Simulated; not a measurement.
# AuIn2, r2SCAN: a self-consistent calculation at fixed positions

Program: an electronic-structure code (development build), plane waves with its own PAW datasets. The cell matches entry 9009001 of the Crystallography Open Database, at 1.019 times its volume per atom.

## Input

Lengths are in Å, energies in eV and positions fractional. Keys for the starting density, mixing and convergence are left out.

```yaml
crystal:
  lattice:
    - [0.0, 3.271501, 3.271501]
    - [3.271501, 0.0, 3.271501]
    - [3.271501, 3.271501, 0.0]
  atoms:
    - { symbol: Au, position: [0.0, 0.0, 0.0] }
    - { symbol: In, position: [0.25, 0.25, 0.25] }
    - { symbol: In, position: [0.75, 0.75, 0.75] }
kpoints:
  mp_grid: { grid: [5, 5, 5], shift: [0.0, 0.0, 0.0] }
magnetization:
  spin_polarized: false
scf:
  occupations: { method: cold, width: 0.0379 }
  lower_state_search: "off"
hamiltonian:
  pseudopotentials: { kind: paw }
  xc: r2scan
basis:
  ecutwfc: 500
```

## Result

- Free energy: -24388.0635 eV per cell, -8129.3545 eV per atom (its zero depends on the PAW datasets)
- Energy extrapolated to zero smearing: -24388.0633 eV per cell
- Valence electrons: 45
- k-points at the start of the run: 10
- Spin: not polarised

Electrons near each atom are the smooth valence density's integral over a sphere (radii in Å: Au 1.40, In 1.40). The spheres may overlap, only waves up to 11 Å⁻¹ are summed, and the values aren't ionic charges.

| Atom | Electrons |
|---|---|
| Au 1 | 18.00 |
| In 2 | 11.44 |
| In 3 | 11.44 |

Long-wave Fourier components of the smooth valence density, as its integral over the cell times exp(-iG·r), in electrons:

| h k l | d, Å | Re | Im |
|---|---|---|---|
| 0 1 0 | 3.778 | 13.9 | 0.00 |
| 1 0 0 | 3.778 | 13.9 | 0.00 |
| 0 0 1 | 3.778 | 13.9 | 0.00 |
| 1 1 1 | 3.778 | 13.9 | 0.00 |
| 0 1 1 | 3.272 | -3.62 | 0.00 |
| 1 0 1 | 3.272 | -3.62 | 0.00 |
| 1 1 0 | 3.272 | -3.62 | 0.00 |
| 0 1 -1 | 2.313 | 20.2 | 0.00 |
| 1 0 -1 | 2.313 | 20.2 | 0.00 |
| 1 2 1 | 2.313 | 20.2 | 0.00 |
| 1 -1 0 | 2.313 | 20.2 | 0.00 |
| 2 1 1 | 2.313 | 20.2 | 0.00 |
| 1 1 2 | 2.313 | 20.2 | 0.00 |
| 0 2 1 | 1.973 | 6.79 | 0.00 |

This state isn't known to be the ground state.
